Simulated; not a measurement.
# B2Na2P4K4, PBE: a self-consistent calculation at fixed positions

Program: an electronic-structure code (development build), plane waves with its own PAW datasets. The cell matches entry 8103457 of the Crystallography Open Database, at 0.986 times its volume per atom.

## Input

Lengths are in Å, energies in eV and positions fractional. Keys for the starting density, mixing and convergence are left out.

```yaml
crystal:
  lattice:
    - [0.0, 4.980247, 0.0]
    - [6.252011, -2.490124, 0.0]
    - [-0.063479, 2.490124, -10.323927]
  atoms:
    - { symbol: B, position: [0.5, 0.0, 0.0] }
    - { symbol: Na, position: [0.29713, 0.46063, 0.86637] }
    - { symbol: Na, position: [0.70287, 0.53937, 0.13363] }
    - { symbol: P, position: [0.46684, 0.30779, 0.37411] }
    - { symbol: P, position: [0.53316, 0.69221, 0.62589] }
    - { symbol: K, position: [0.01732, 0.8547, 0.82006] }
    - { symbol: K, position: [0.98268, 0.1453, 0.17994] }
    - { symbol: B, position: [0.5, 0.5, 0.5] }
    - { symbol: P, position: [0.33593, 0.76023, 0.08837] }
    - { symbol: P, position: [0.66407, 0.23977, 0.91163] }
    - { symbol: K, position: [0.17723, 0.7629, 0.40844] }
    - { symbol: K, position: [0.82277, 0.2371, 0.59156] }
kpoints:
  mp_grid: { grid: [4, 3, 2], shift: [0.0, 0.0, 0.5] }
magnetization:
  spin_polarized: false
scf:
  occupations: { method: fermi_dirac }
  lower_state_search: "off"
hamiltonian:
  pseudopotentials: { kind: paw }
  xc: pbe
basis:
  ecutwfc: 420
```

## Result

- Free energy: -12463.4299 eV per cell, -1038.6192 eV per atom (its zero depends on the PAW datasets)
- Energy extrapolated to zero smearing: -12463.4298 eV per cell
- Valence electrons: 80
- k-points at the start of the run: 12
- Spin: not polarised

Electrons near each atom are the smooth valence density's integral over a sphere (radii in Å: B 1.15, Na 1.40, P 1.39, K 1.40). The spheres may overlap, only waves up to 11 Å⁻¹ are summed, and the values aren't ionic charges.

| Atom | Electrons |
|---|---|
| B 1 | 3.10 |
| Na 2 | 8.30 |
| Na 3 | 8.30 |
| P 4 | 4.72 |
| P 5 | 4.72 |
| K 6 | 7.83 |
| K 7 | 7.83 |
| B 8 | 3.11 |
| P 9 | 4.74 |
| P 10 | 4.74 |
| K 11 | 7.84 |
| K 12 | 7.84 |

Long-wave Fourier components of the smooth valence density, as the integral over the cell of the density times exp(-iG·r), in electrons:

| h k l | d, Å | Re | Im |
|---|---|---|---|
| 0 0 1 | 10.324 | 5.94 | 0.00 |
| 0 1 0 | 6.252 | -7.82 | 0.00 |
| 0 1 -1 | 5.362 | 0.33 | 0.00 |
| 0 1 1 | 5.333 | -1.14 | 0.00 |
| 0 0 2 | 5.162 | 3.02 | 0.00 |
| 1 0 0 | 4.517 | 0.24 | 0.00 |
| 1 -1 1 | 4.517 | 0.24 | 0.00 |
| 1 0 1 | 4.513 | 0.95 | 0.00 |
| 1 -1 0 | 4.513 | 0.95 | 0.00 |
| 0 1 -2 | 3.993 | 1.68 | 0.00 |
| 0 1 2 | 3.969 | -7.03 | 0.00 |
| 1 0 -1 | 3.844 | -2.95 | 0.00 |
| 1 -1 2 | 3.844 | -2.95 | 0.00 |
| 1 0 2 | 3.836 | 11.8 | 0.00 |

This state isn't known to be the ground state.
